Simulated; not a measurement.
# Pb4Fe3O8Cl, r2SCAN: a self-consistent calculation at fixed positions

Program: an electronic-structure code (development build), plane waves with its own PAW datasets. The cell is strained, with displaced atoms. It was generated, and needn't be a real material.

## Input

Lengths are in Å, energies in eV and positions fractional. Keys for the starting density, mixing and convergence are left out.

```yaml
crystal:
  lattice:
    - [3.877231, -0.037084, -0.005594]
    - [-0.037084, 3.847701, 0.054734]
    - [-0.021849, 0.213771, 14.826039]
  atoms:
    - { symbol: Pb, position: [0.903959, 0.032079, 0.001895] }
    - { symbol: Pb, position: [0.999906, 0.030832, 0.239261] }
    - { symbol: Pb, position: [0.010788, 0.988328, 0.490453] }
    - { symbol: Pb, position: [0.000817, 0.9634, 0.744668] }
    - { symbol: Fe, position: [0.543196, 0.463472, 0.372687] }
    - { symbol: Fe, position: [0.533396, 0.513499, 0.609408] }
    - { symbol: Fe, position: [0.52614, 0.5131, 0.88529] }
    - { symbol: O, position: [0.515533, 0.98322, 0.344212] }
    - { symbol: O, position: [0.968202, 0.474397, 0.353786] }
    - { symbol: O, position: [0.413324, 0.492225, 0.473611] }
    - { symbol: O, position: [0.577783, 0.003175, 0.615795] }
    - { symbol: O, position: [0.041154, 0.498143, 0.606242] }
    - { symbol: O, position: [0.490087, 0.491663, 0.747076] }
    - { symbol: O, position: [0.520233, 0.994399, 0.908609] }
    - { symbol: O, position: [0.002932, 0.466756, 0.929447] }
    - { symbol: Cl, position: [0.460699, 0.465136, 0.118486] }
kpoints:
  mp_grid: { grid: [5, 5, 2], shift: [0.5, 0.5, 0.0] }
magnetization:
  spin_polarized: false
scf:
  occupations: { method: fermi_dirac }
  lower_state_search: "off"
hamiltonian:
  pseudopotentials: { kind: paw }
  xc: r2scan
basis:
  ecutwfc: 500
```

## Result

- Free energy: -66766.4870 eV per cell, -4172.9054 eV per atom (its zero depends on the PAW datasets)
- Energy extrapolated to zero smearing: -66766.2609 eV per cell
- Valence electrons: 159
- k-points at the start of the run: 26
- Spin: not polarised

Electrons near each atom are the smooth valence density's integral over a sphere (radii in Å: Pb 1.40, Fe 1.40, O 0.95, Cl 1.28). The spheres may overlap, only waves up to 11 Å⁻¹ are summed, and the values aren't ionic charges.

| Atom | Electrons |
|---|---|
| Pb 1 | 12.33 |
| Pb 2 | 11.84 |
| Pb 3 | 11.87 |
| Pb 4 | 11.76 |
| Fe 5 | 17.81 |
| Fe 6 | 16.41 |
| Fe 7 | 16.00 |
| O 8 | 5.67 |
| O 9 | 5.77 |
| O 10 | 5.86 |
| O 11 | 5.69 |
| O 12 | 5.69 |
| O 13 | 5.59 |
| O 14 | 5.77 |
| O 15 | 5.75 |
| Cl 16 | 6.23 |

Long-wave Fourier components of the smooth valence density, as its integral over the cell times exp(-iG·r), in electrons:

| h k l | d, Å | Re | Im |
|---|---|---|---|
| 0 0 1 | 14.822 | -17.4 | 12.2 |
| 0 0 2 | 7.411 | 8.99 | 18.4 |
| 0 0 3 | 4.941 | 16.5 | 16.2 |
| 1 0 0 | 3.877 | -15.4 | 11.8 |
| 0 1 0 | 3.846 | -15.9 | -4.38 |
| 1 0 -1 | 3.753 | 9.45 | 13.1 |
| 0 1 1 | 3.749 | 3.66 | -10.4 |
| 1 0 1 | 3.748 | 6.89 | -6.18 |
| 0 0 4 | 3.705 | -18.3 | 4.72 |
| 0 1 -1 | 3.697 | 18.2 | 7.19 |
| 0 1 2 | 3.454 | -2.98 | -11.3 |
| 1 0 -2 | 3.439 | 1.63 | 13.3 |
| 1 0 2 | 3.432 | -5.50 | -8.26 |
| 0 1 -2 | 3.374 | -7.89 | 8.12 |

This state isn't known to be the ground state.
